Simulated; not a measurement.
# Sr2Sn2Cu4Se8, r2SCAN: a self-consistent calculation at fixed positions

Program: an electronic-structure code (development build), plane waves with its own PAW datasets. The cell is a known structure type with other elements put in, at an estimated volume. It was generated, and needn't be a real material.

## Input

Lengths are in Å, energies in eV and positions fractional. Keys for the starting density, mixing and convergence are left out.

```yaml
crystal:
  lattice:
    - [-10.992324, 0.0, 0.0]
    - [0.0, -5.553389, 3.337331]
    - [0.0, 5.553389, 3.337331]
  atoms:
    - { symbol: Sr, position: [0.0, 0.63985, 0.63985] }
    - { symbol: Sr, position: [0.5, 0.63985, 0.63985] }
    - { symbol: Sn, position: [0.75, 0.3745, 0.07978] }
    - { symbol: Sn, position: [0.25, 0.07978, 0.3745] }
    - { symbol: Cu, position: [0.87152, 0.01201, 0.44133] }
    - { symbol: Cu, position: [0.12848, 0.44133, 0.01201] }
    - { symbol: Cu, position: [0.62848, 0.01201, 0.44133] }
    - { symbol: Cu, position: [0.37152, 0.44133, 0.01201] }
    - { symbol: Se, position: [0.92842, 0.63458, 0.13008] }
    - { symbol: Se, position: [0.07158, 0.13008, 0.63458] }
    - { symbol: Se, position: [0.57158, 0.63458, 0.13008] }
    - { symbol: Se, position: [0.42842, 0.13008, 0.63458] }
    - { symbol: Se, position: [0.75, 0.32628, 0.44406] }
    - { symbol: Se, position: [0.25, 0.44406, 0.32628] }
    - { symbol: Se, position: [0.75, 0.96954, 0.7494] }
    - { symbol: Se, position: [0.25, 0.7494, 0.96954] }
kpoints:
  mp_grid: { grid: [2, 3, 3], shift: [0.5, 0.0, 0.0] }
magnetization:
  spin_polarized: false
scf:
  occupations: { method: fermi_dirac }
  lower_state_search: "off"
hamiltonian:
  pseudopotentials: { kind: paw }
  xc: r2scan
basis:
  ecutwfc: 500
```

## Result

- Free energy: -89550.6080 eV per cell, -5596.9130 eV per atom (its zero depends on the PAW datasets)
- Energy extrapolated to zero smearing: -89550.6071 eV per cell
- Valence electrons: 252
- k-points at the start of the run: 4
- Spin: not polarised

Electrons near each atom are the smooth valence density's integral over a sphere (radii in Å: Sr 1.40, Sn 1.40, Cu 1.40, Se 1.40). The spheres may overlap, only waves up to 11 Å⁻¹ are summed, and the values aren't ionic charges.

| Atom | Electrons |
|---|---|
| Sr 1 | 7.92 |
| Sr 2 | 7.92 |
| Sn 3 | 12.37 |
| Sn 4 | 12.37 |
| Cu 5 | 18.61 |
| Cu 6 | 18.61 |
| Cu 7 | 18.61 |
| Cu 8 | 18.61 |
| Se 9 | 15.20 |
| Se 10 | 15.20 |
| Se 11 | 15.20 |
| Se 12 | 15.20 |
| Se 13 | 15.21 |
| Se 14 | 15.21 |
| Se 15 | 15.15 |
| Se 16 | 15.15 |

Long-wave Fourier components of the smooth valence density, as its integral over the cell times exp(-iG·r), in electrons:

| h k l | d, Å | Re | Im |
|---|---|---|---|
| 0 0 1 | 5.721 | -10.8 | -17.4 |
| 0 1 0 | 5.721 | -10.8 | -17.4 |
| 0 1 -1 | 5.553 | -84.7 | 0.00 |
| 2 0 0 | 5.496 | -32.5 | 0.00 |
| 1 0 1 | 5.075 | 3.65 | -34.2 |
| 1 0 -1 | 5.075 | -3.65 | -34.2 |
| 1 1 0 | 5.075 | -3.65 | 34.2 |
| 1 -1 0 | 5.075 | 3.65 | 34.2 |
| 1 1 -1 | 4.957 | 7.62 | 0.00 |
| 1 -1 1 | 4.957 | -7.62 | 0.00 |
| 2 0 1 | 3.963 | -3.90 | 22.3 |
| 2 0 -1 | 3.963 | -3.90 | -22.3 |
| 2 1 0 | 3.963 | -3.90 | 22.3 |
| 2 -1 0 | 3.963 | -3.90 | -22.3 |

This state isn't known to be the ground state.
